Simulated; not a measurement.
# Fe2Se8Sc4, LDA: a self-consistent calculation at fixed positions

Program: an electronic-structure code (development build), plane waves with its own PAW datasets. The cell is a known structure type with other elements put in, at an estimated volume. It was generated, and needn't be a real material.

## Input

Lengths are in Å, energies in eV and positions fractional. Keys for the starting density, mixing and convergence are left out.

```yaml
crystal:
  lattice:
    - [0.0, 5.557988, 5.557988]
    - [5.557988, 0.0, 5.557988]
    - [5.557988, 5.557988, 0.0]
  atoms:
    - { symbol: Fe, position: [0.125, 0.125, 0.125] }
    - { symbol: Fe, position: [0.875, 0.875, 0.875] }
    - { symbol: Se, position: [0.2554, 0.2554, 0.2554] }
    - { symbol: Se, position: [0.2662, 0.7446, 0.7446] }
    - { symbol: Se, position: [0.2554, 0.2554, 0.7338] }
    - { symbol: Se, position: [0.7446, 0.2662, 0.7446] }
    - { symbol: Se, position: [0.7338, 0.2554, 0.2554] }
    - { symbol: Se, position: [0.7446, 0.7446, 0.7446] }
    - { symbol: Se, position: [0.2554, 0.7338, 0.2554] }
    - { symbol: Se, position: [0.7446, 0.7446, 0.2662] }
    - { symbol: Sc, position: [0.5, 0.5, 0.5] }
    - { symbol: Sc, position: [0.0, 0.5, 0.5] }
    - { symbol: Sc, position: [0.5, 0.5, 0.0] }
    - { symbol: Sc, position: [0.5, 0.0, 0.5] }
kpoints:
  mp_grid: { grid: [3, 3, 3], shift: [0.0, 0.0, 0.0] }
magnetization:
  spin_polarized: false
scf:
  occupations: { method: fermi_dirac }
  lower_state_search: "off"
hamiltonian:
  pseudopotentials: { kind: paw }
  xc: lda
basis:
  ecutwfc: 420
```

## Result

- Free energy: -60274.8348 eV per cell, -4305.3453 eV per atom (its zero depends on the PAW datasets)
- Energy extrapolated to zero smearing: -60274.4352 eV per cell
- Valence electrons: 204
- k-points at the start of the run: 4
- Spin: not polarised

Electrons near each atom are the smooth valence density's integral over a sphere (radii in Å: Fe 1.40, Se 1.40, Sc 1.40). The spheres may overlap, only waves up to 11 Å⁻¹ are summed, and the values aren't ionic charges.

| Atom | Electrons |
|---|---|
| Fe 1 | 15.29 |
| Fe 2 | 15.29 |
| Se 3 | 15.06 |
| Se 4 | 15.06 |
| Se 5 | 15.06 |
| Se 6 | 15.06 |
| Se 7 | 15.06 |
| Se 8 | 15.06 |
| Se 9 | 15.06 |
| Se 10 | 15.06 |
| Sc 11 | 9.52 |
| Sc 12 | 9.52 |
| Sc 13 | 9.52 |
| Sc 14 | 9.52 |

Long-wave Fourier components of the smooth valence density, as its integral over the cell times exp(-iG·r), in electrons:

| h k l | d, Å | Re | Im |
|---|---|---|---|
| 0 0 1 | 6.418 | -3.95 | 0.00 |
| 0 1 0 | 6.418 | -3.95 | 0.00 |
| 1 0 0 | 6.418 | -3.95 | 0.00 |
| 1 1 1 | 6.418 | 3.95 | 0.00 |
| 0 1 -1 | 3.930 | 26.1 | 0.00 |
| 1 0 -1 | 3.930 | 26.1 | 0.00 |
| 1 1 2 | 3.930 | -26.1 | 0.00 |
| 1 2 1 | 3.930 | -26.1 | 0.00 |
| 1 -1 0 | 3.930 | 26.1 | 0.00 |
| 2 1 1 | 3.930 | -26.1 | 0.00 |
| 0 1 2 | 3.352 | -29.1 | 0.00 |
| 0 2 1 | 3.352 | -29.1 | 0.00 |
| 1 0 2 | 3.352 | -29.1 | 0.00 |
| 1 1 -1 | 3.352 | 29.1 | 0.00 |

This state isn't known to be the ground state.
